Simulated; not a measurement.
# Cl7Mg2Bi3, r2SCAN: a self-consistent calculation at fixed positions

Program: an electronic-structure code (development build), plane waves with its own PAW datasets. The cell is a known structure type with other elements put in, at an estimated volume. It was generated, and needn't be a real material.

## Input

Lengths are in Å, energies in eV and positions fractional. Keys for the starting density, mixing and convergence are left out.

```yaml
crystal:
  lattice:
    - [0.0, 4.889317, 0.0]
    - [4.889317, 0.0, 0.0]
    - [2.444658, 2.444658, -12.731587]
  atoms:
    - { symbol: Cl, position: [0.5, 0.5, 0.0] }
    - { symbol: Cl, position: [0.6002, 0.1002, 0.7996] }
    - { symbol: Cl, position: [0.1002, 0.6002, 0.7996] }
    - { symbol: Cl, position: [0.3998, 0.8998, 0.2004] }
    - { symbol: Cl, position: [0.8998, 0.3998, 0.2004] }
    - { symbol: Mg, position: [0.4021, 0.4021, 0.1958] }
    - { symbol: Mg, position: [0.5979, 0.5979, 0.8042] }
    - { symbol: Bi, position: [0.1899, 0.1899, 0.6202] }
    - { symbol: Bi, position: [0.8101, 0.8101, 0.3798] }
    - { symbol: Cl, position: [0.3091, 0.3091, 0.3818] }
    - { symbol: Cl, position: [0.6909, 0.6909, 0.6182] }
    - { symbol: Bi, position: [0.0, 0.0, 0.0] }
kpoints:
  mp_grid: { grid: [4, 4, 2], shift: [0.5, 0.5, 0.5] }
magnetization:
  spin_polarized: false
scf:
  occupations: { method: fermi_dirac }
  lower_state_search: "off"
hamiltonian:
  pseudopotentials: { kind: paw }
  xc: r2scan
basis:
  ecutwfc: 500
```

## Result

- Free energy: -48680.7605 eV per cell, -4056.7300 eV per atom (its zero depends on the PAW datasets)
- Energy extrapolated to zero smearing: -48680.6009 eV per cell
- Valence electrons: 114
- k-points at the start of the run: 10
- Spin: not polarised

Electrons near each atom are the smooth valence density's integral over a sphere (radii in Å: Cl 1.28, Mg 1.40, Bi 1.40). The spheres may overlap, only waves up to 11 Å⁻¹ are summed, and the values aren't ionic charges.

| Atom | Electrons |
|---|---|
| Cl 1 | 6.24 |
| Cl 2 | 6.27 |
| Cl 3 | 6.27 |
| Cl 4 | 6.27 |
| Cl 5 | 6.27 |
| Mg 6 | 9.13 |
| Mg 7 | 9.13 |
| Bi 8 | 12.53 |
| Bi 9 | 12.53 |
| Cl 10 | 6.22 |
| Cl 11 | 6.22 |
| Bi 12 | 12.57 |

Long-wave Fourier components of the smooth valence density, as its integral over the cell times exp(-iG·r), in electrons:

| h k l | d, Å | Re | Im |
|---|---|---|---|
| 0 0 1 | 12.732 | 5.01 | 0.00 |
| 0 0 2 | 6.366 | -12.2 | 0.00 |
| 0 1 0 | 4.802 | -3.36 | 0.00 |
| 0 1 1 | 4.802 | -3.36 | 0.00 |
| 1 0 0 | 4.802 | -3.36 | 0.00 |
| 1 0 1 | 4.802 | -3.36 | 0.00 |
| 0 0 3 | 4.244 | 5.36 | 0.00 |
| 0 1 2 | 4.237 | -0.06 | 0.00 |
| 0 1 -1 | 4.237 | -0.06 | 0.00 |
| 1 0 2 | 4.237 | -0.06 | 0.00 |
| 1 0 -1 | 4.237 | -0.06 | 0.00 |
| 0 1 -2 | 3.527 | 28.8 | 0.00 |
| 1 0 -2 | 3.527 | 28.8 | 0.00 |
| 0 1 3 | 3.527 | 28.8 | 0.00 |

This state isn't known to be the ground state.
